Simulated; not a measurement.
# N4H8MnCl2, r2SCAN: a self-consistent calculation at fixed positions

Program: an electronic-structure code (development build), plane waves with its own PAW datasets. The cell is a slab in vacuum. It was generated, and needn't be a real material.

## Input

Lengths are in Å, energies in eV and positions fractional. Keys for the starting density, mixing and convergence are left out.

```yaml
crystal:
  lattice:
    - [4.4573, 0.0, 0.0]
    - [1.346963, 6.101211, 0.0]
    - [0.0, 0.0, 22.57120903]
  atoms:
    - { symbol: "N", position: [0.624948, 0.247892, 0.37658594] }
    - { symbol: "N", position: [0.635904, 0.240385, 0.62341406] }
    - { symbol: "N", position: [0.490356, 0.783041, 0.46020715] }
    - { symbol: "N", position: [0.741255, 0.889269, 0.48669492] }
    - { symbol: H, position: [0.52509, 0.350652, 0.4157573] }
    - { symbol: H, position: [0.72949, 0.091236, 0.60136011] }
    - { symbol: H, position: [0.588587, 0.689042, 0.4221] }
    - { symbol: H, position: [0.611233, 0.0315, 0.50594316] }
    - { symbol: Mn, position: [0.051635, 0.016043, 0.42099679] }
    - { symbol: Cl, position: [0.111822, 0.327063, 0.49664359] }
    - { symbol: Cl, position: [0.239856, 0.806378, 0.61118879] }
    - { symbol: H, position: [0.936125, 0.453282, 0.61441323] }
    - { symbol: H, position: [0.499186, 0.350972, 0.59002389] }
    - { symbol: H, position: [0.432908, 0.674627, 0.49013472] }
    - { symbol: H, position: [0.859728, 0.788899, 0.51916845] }
kpoints:
  mp_grid: { grid: [4, 3, 1], shift: [0.5, 0.0, 0.0] }
magnetization:
  spin_polarized: false
scf:
  occupations: { method: fermi_dirac }
  lower_state_search: "off"
hamiltonian:
  pseudopotentials: { kind: paw }
  xc: r2scan
efield:
  axis: 3
  dipole_correction: true
  amplitude: 0.03
basis:
  ecutwfc: 500
```

## Result

- Free energy: -7729.1370 eV per cell, -515.2758 eV per atom (its zero depends on the PAW datasets)
- Energy extrapolated to zero smearing: -7728.9748 eV per cell
- Valence electrons: 57
- k-points at the start of the run: 6
- Spin: not polarised

Electrons near each atom are the smooth valence density's integral over a sphere (radii in Å: N 1.02, H 0.66, Mn 1.40, Cl 1.28). The spheres may overlap, only waves up to 11 Å⁻¹ are summed, and the values aren't ionic charges.

| Atom | Electrons |
|---|---|
| N 1 | 4.54 |
| N 2 | 4.79 |
| N 3 | 5.28 |
| N 4 | 5.29 |
| H 5 | 0.80 |
| H 6 | 0.88 |
| H 7 | 0.85 |
| H 8 | 0.90 |
| Mn 9 | 13.77 |
| Cl 10 | 6.12 |
| Cl 11 | 6.02 |
| H 12 | 0.35 |
| H 13 | 0.81 |
| H 14 | 0.93 |
| H 15 | 0.92 |

Long-wave Fourier components of the smooth valence density, as its integral over the cell times exp(-iG·r), in electrons:

| h k l | d, Å | Re | Im |
|---|---|---|---|
| 0 0 1 | 22.571 | -49.1 | -3.43 |
| 0 0 2 | 11.286 | 29.4 | 7.59 |
| 0 0 3 | 7.524 | -7.41 | -12.2 |
| 0 1 0 | 6.101 | 16.6 | -3.08 |
| 0 1 1 | 5.890 | -16.9 | -3.73 |
| 0 1 -1 | 5.890 | -12.1 | 6.50 |
| 0 0 4 | 5.643 | -7.61 | 15.7 |
| 0 1 2 | 5.367 | 12.2 | 11.7 |
| 0 1 -2 | 5.367 | 5.90 | -6.69 |
| 0 1 3 | 4.739 | -3.47 | -17.4 |
| 0 1 -3 | 4.739 | -0.60 | 5.47 |
| 0 0 5 | 4.514 | 11.7 | -16.3 |
| 1 0 0 | 4.353 | 3.45 | -0.01 |
| 1 0 1 | 4.274 | -2.82 | -3.00 |

This state isn't known to be the ground state.
